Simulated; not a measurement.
# VO4Yb2, PBE +U: a self-consistent calculation at fixed positions

Program: an electronic-structure code (development build), plane waves with its own PAW datasets. The cell is a known structure type with other elements put in, at an estimated volume. It was generated, and needn't be a real material.

## Input

Lengths are in Å, energies in eV and positions fractional. Keys for the starting density, mixing and convergence are left out.

```yaml
crystal:
  lattice:
    - [0.0, 3.64269285, 0.0]
    - [3.64269285, 0.0, 0.0]
    - [1.82134643, 1.82134643, -5.88453144]
  atoms:
    - { symbol: V, position: [0.0, 0.0, 0.0] }
    - { symbol: O, position: [0.5, 0.0, 0.0] }
    - { symbol: O, position: [0.0, 0.5, 0.0] }
    - { symbol: O, position: [0.146, 0.146, 0.708] }
    - { symbol: O, position: [0.854, 0.854, 0.292] }
    - { symbol: Yb, position: [0.354, 0.354, 0.292] }
    - { symbol: Yb, position: [0.646, 0.646, 0.708] }
kpoints:
  mp_grid: { grid: [5, 5, 3], shift: [0.5, 0.5, 0.5] }
magnetization:
  spin_polarized: true
scf:
  occupations: { method: fermi_dirac }
hamiltonian:
  pseudopotentials: { kind: paw }
  xc: pbe
  hubbard:
    projectors: all-electron-ortho-atomic
    sites:
      - { species: V, l: d, u_eff: 2.74 }
      - { species: Yb, l: f, u_eff: 7.26 }
total_charge: -1
basis:
  ecutwfc: 420
```

## Result

- Free energy: -32758.1067 eV per cell, -4679.7295 eV per atom (its zero depends on the PAW datasets)
- Energy extrapolated to zero smearing: -32758.0905 eV per cell
- Valence electrons: 86
- k-points at the start of the run: 24
- Spin: collinear
- Total spin moment of the cell: about 2.0 μB

Electrons near each atom are the smooth valence density's integral over a sphere (radii in Å: V 1.40, O 0.95, Yb 1.40). The spheres may overlap, only waves up to 11 Å⁻¹ are summed, and the values aren't ionic charges. The spin moments are the program's own, from other spheres that don't overlap.

| Atom | Electrons | Spin moment, μB |
|---|---|---|
| V 1 | 15.70 | 1.14 |
| O 2 | 5.96 | -0.01 |
| O 3 | 5.96 | -0.01 |
| O 4 | 5.86 | 0.01 |
| O 5 | 5.86 | 0.01 |
| Yb 6 | 22.36 | 0.03 |
| Yb 7 | 22.36 | 0.03 |

Long-wave Fourier components of the smooth valence density, as its integral over the cell times exp(-iG·r), in electrons:

| h k l | d, Å | Re | Im |
|---|---|---|---|
| 0 0 1 | 5.885 | 8.50 | 0.00 |
| 0 1 0 | 3.480 | -6.66 | 0.00 |
| 0 1 1 | 3.480 | -6.66 | 0.00 |
| 1 0 0 | 3.480 | -6.66 | 0.00 |
| 1 0 1 | 3.480 | -6.66 | 0.00 |
| 0 0 2 | 2.942 | -19.0 | 0.00 |
| 0 1 2 | 2.669 | 28.4 | 0.00 |
| 0 1 -1 | 2.669 | 28.4 | 0.00 |
| 1 0 2 | 2.669 | 28.4 | 0.00 |
| 1 0 -1 | 2.669 | 28.4 | 0.00 |
| 1 1 1 | 2.576 | 37.6 | 0.00 |
| 1 -1 0 | 2.576 | 37.6 | 0.00 |
| 1 1 0 | 2.360 | -9.98 | 0.00 |
| 1 1 2 | 2.360 | -9.98 | 0.00 |

This state isn't known to be the ground state.
